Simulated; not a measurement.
# C4N8Hg4, PBE: a self-consistent calculation at fixed positions

Program: an electronic-structure code (development build), plane waves with its own PAW datasets. The cell matches entry 4344236 of the Crystallography Open Database, at 1.013 times its volume per atom.

## Input

Lengths are in Å, energies in eV and positions fractional. Keys for the starting density, mixing and convergence are left out.

```yaml
crystal:
  lattice:
    - [6.881911, 0.0, 0.0]
    - [0.0, 7.010066, 0.0]
    - [-2.1976, 0.0, 5.124408]
  atoms:
    - { symbol: C, position: [0.2313, 0.1197, 0.4342] }
    - { symbol: C, position: [0.2687, 0.6197, 0.5658] }
    - { symbol: C, position: [0.7687, 0.8803, 0.5658] }
    - { symbol: C, position: [0.7313, 0.3803, 0.4342] }
    - { symbol: "N", position: [0.218, 0.1267, 0.1846] }
    - { symbol: "N", position: [0.282, 0.6267, 0.8154] }
    - { symbol: "N", position: [0.782, 0.8733, 0.8154] }
    - { symbol: "N", position: [0.718, 0.3733, 0.1846] }
    - { symbol: "N", position: [0.2996, 0.122, 0.6536] }
    - { symbol: "N", position: [0.2004, 0.622, 0.3464] }
    - { symbol: "N", position: [0.7004, 0.878, 0.3464] }
    - { symbol: "N", position: [0.7996, 0.378, 0.6536] }
    - { symbol: Hg, position: [0.7578, 0.1338, 0.9949] }
    - { symbol: Hg, position: [0.7422, 0.6338, 0.0051] }
    - { symbol: Hg, position: [0.2422, 0.8662, 0.0051] }
    - { symbol: Hg, position: [0.2578, 0.3662, 0.9949] }
kpoints:
  mp_grid: { grid: [3, 3, 4], shift: [0.0, 0.0, 0.0] }
magnetization:
  spin_polarized: false
scf:
  occupations: { method: fermi_dirac }
  lower_state_search: "off"
hamiltonian:
  pseudopotentials: { kind: paw }
  xc: pbe
basis:
  ecutwfc: 420
```

## Result

- Free energy: -59319.1879 eV per cell, -3707.4492 eV per atom (its zero depends on the PAW datasets)
- Energy extrapolated to zero smearing: -59319.1878 eV per cell
- Valence electrons: 136
- k-points at the start of the run: 14
- Spin: not polarised

Electrons near each atom are the smooth valence density's integral over a sphere (radii in Å: C 1.06, N 1.02, Hg 1.40). The spheres may overlap, only waves up to 11 Å⁻¹ are summed, and the values aren't ionic charges.

| Atom | Electrons |
|---|---|
| C 1 | 5.24 |
| C 2 | 5.24 |
| C 3 | 5.24 |
| C 4 | 5.24 |
| N 5 | 5.17 |
| N 6 | 5.17 |
| N 7 | 5.17 |
| N 8 | 5.17 |
| N 9 | 5.43 |
| N 10 | 5.43 |
| N 11 | 5.43 |
| N 12 | 5.43 |
| Hg 13 | 18.63 |
| Hg 14 | 18.63 |
| Hg 15 | 18.63 |
| Hg 16 | 18.63 |

Long-wave Fourier components of the smooth valence density, as its integral over the cell times exp(-iG·r), in electrons:

| h k l | d, Å | Re | Im |
|---|---|---|---|
| 0 0 1 | 5.124 | 52.1 | 0.00 |
| 1 1 0 | 4.696 | 1.68 | 0.00 |
| 1 -1 0 | 4.696 | 1.68 | 0.00 |
| 0 1 1 | 4.137 | -2.90 | 0.00 |
| 0 1 -1 | 4.137 | 2.90 | 0.00 |
| 1 1 -1 | 4.113 | 9.63 | 0.00 |
| 1 -1 -1 | 4.113 | 9.63 | 0.00 |
| 0 2 0 | 3.505 | -5.20 | 0.00 |
| 2 0 -1 | 3.344 | -30.3 | 0.00 |
| 2 0 0 | 3.162 | -84.9 | 0.00 |
| 1 2 0 | 3.066 | 14.7 | 0.00 |
| 1 -2 0 | 3.066 | -14.7 | 0.00 |
| 1 1 1 | 3.046 | -0.69 | 0.00 |
| 1 -1 1 | 3.046 | -0.69 | 0.00 |

This state isn't known to be the ground state.
